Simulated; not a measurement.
# Cl2GeSeO6, PBE0: a self-consistent calculation at fixed positions

Program: an electronic-structure code (development build), plane waves with its own PAW datasets. The cell is a known structure type with other elements put in, then strained and with its atoms displaced. It was generated, and needn't be a real material.

## Input

Lengths are in Å, energies in eV and positions fractional. Keys for the starting density, mixing and convergence are left out.

```yaml
crystal:
  lattice:
    - [2.672051, 4.613853, -0.018678]
    - [-2.649747, 4.600975, -0.019281]
    - [-0.006858, -3.09257, 5.105229]
  atoms:
    - { symbol: Cl, position: [0.31105, 0.302349, 0.911885] }
    - { symbol: Cl, position: [0.041202, 0.019085, 0.097975] }
    - { symbol: Ge, position: [0.517532, 0.505729, 0.520463] }
    - { symbol: Se, position: [0.834721, 0.811416, 0.487375] }
    - { symbol: O, position: [0.885522, 0.612337, 0.718619] }
    - { symbol: O, position: [0.231247, 0.879291, 0.732984] }
    - { symbol: O, position: [0.619526, 0.233068, 0.732882] }
    - { symbol: O, position: [0.093878, 0.465803, 0.266873] }
    - { symbol: O, position: [0.714731, 0.118075, 0.300412] }
    - { symbol: O, position: [0.457848, 0.708982, 0.266439] }
kpoints:
  mp_grid: { grid: [3, 3, 2], shift: [0, 0, 0] }
magnetization:
  spin_polarized: false
scf:
  occupations: { method: gaussian, width: 0.1905 }
hamiltonian:
  pseudopotentials: { kind: paw }
  xc: pbe0
basis:
  ecutwfc: 420
```

## Result

The hybrid ran on the mesh above. Its free energy and density were then corrected to a 4×4×4 mesh, by adding the change that a PBE run showed between the two meshes.

- Free energy: -15308.8920 eV per cell, -1530.8892 eV per atom (its zero depends on the PAW datasets)
- Valence electrons: 80
- k-points at the start of the run: 10
- Spin: not polarised

Electrons near each atom are the smooth valence density's integral over a sphere (radii in Å: Cl 1.28, Ge 1.40, Se 1.40, O 0.95). The spheres may overlap, only waves up to 11 Å⁻¹ are summed, and the values aren't ionic charges.

| Atom | Electrons |
|---|---|
| Cl 1 | 5.94 |
| Cl 2 | 5.96 |
| Ge 3 | 13.33 |
| Se 4 | 15.35 |
| O 5 | 5.60 |
| O 6 | 5.53 |
| O 7 | 5.50 |
| O 8 | 5.53 |
| O 9 | 5.57 |
| O 10 | 5.52 |

Long-wave Fourier components of the smooth valence density, as its integral over the cell times exp(-iG·r), in electrons:

| h k l | d, Å | Re | Im |
|---|---|---|---|
| 0 0 1 | 5.092 | -21.1 | 0.30 |
| 1 1 -1 | 4.421 | -2.33 | -7.63 |
| 1 0 0 | 4.416 | -2.78 | 9.01 |
| 0 1 0 | 4.398 | -5.21 | 9.15 |
| 1 0 -1 | 3.959 | 5.41 | -14.8 |
| 0 1 -1 | 3.947 | 6.79 | -13.3 |
| 1 1 0 | 3.931 | 6.14 | 11.9 |
| 1 1 -2 | 2.952 | 7.32 | 12.9 |
| 1 0 1 | 2.938 | 6.11 | -16.5 |
| 0 1 1 | 2.932 | 7.87 | -13.8 |
| 2 1 -1 | 2.666 | 13.1 | -0.75 |
| 1 -1 0 | 2.661 | 11.9 | -3.29 |
| 1 2 -1 | 2.655 | 13.0 | 1.66 |
| 1 0 -2 | 2.553 | -1.98 | 7.95 |

This state isn't known to be the ground state.
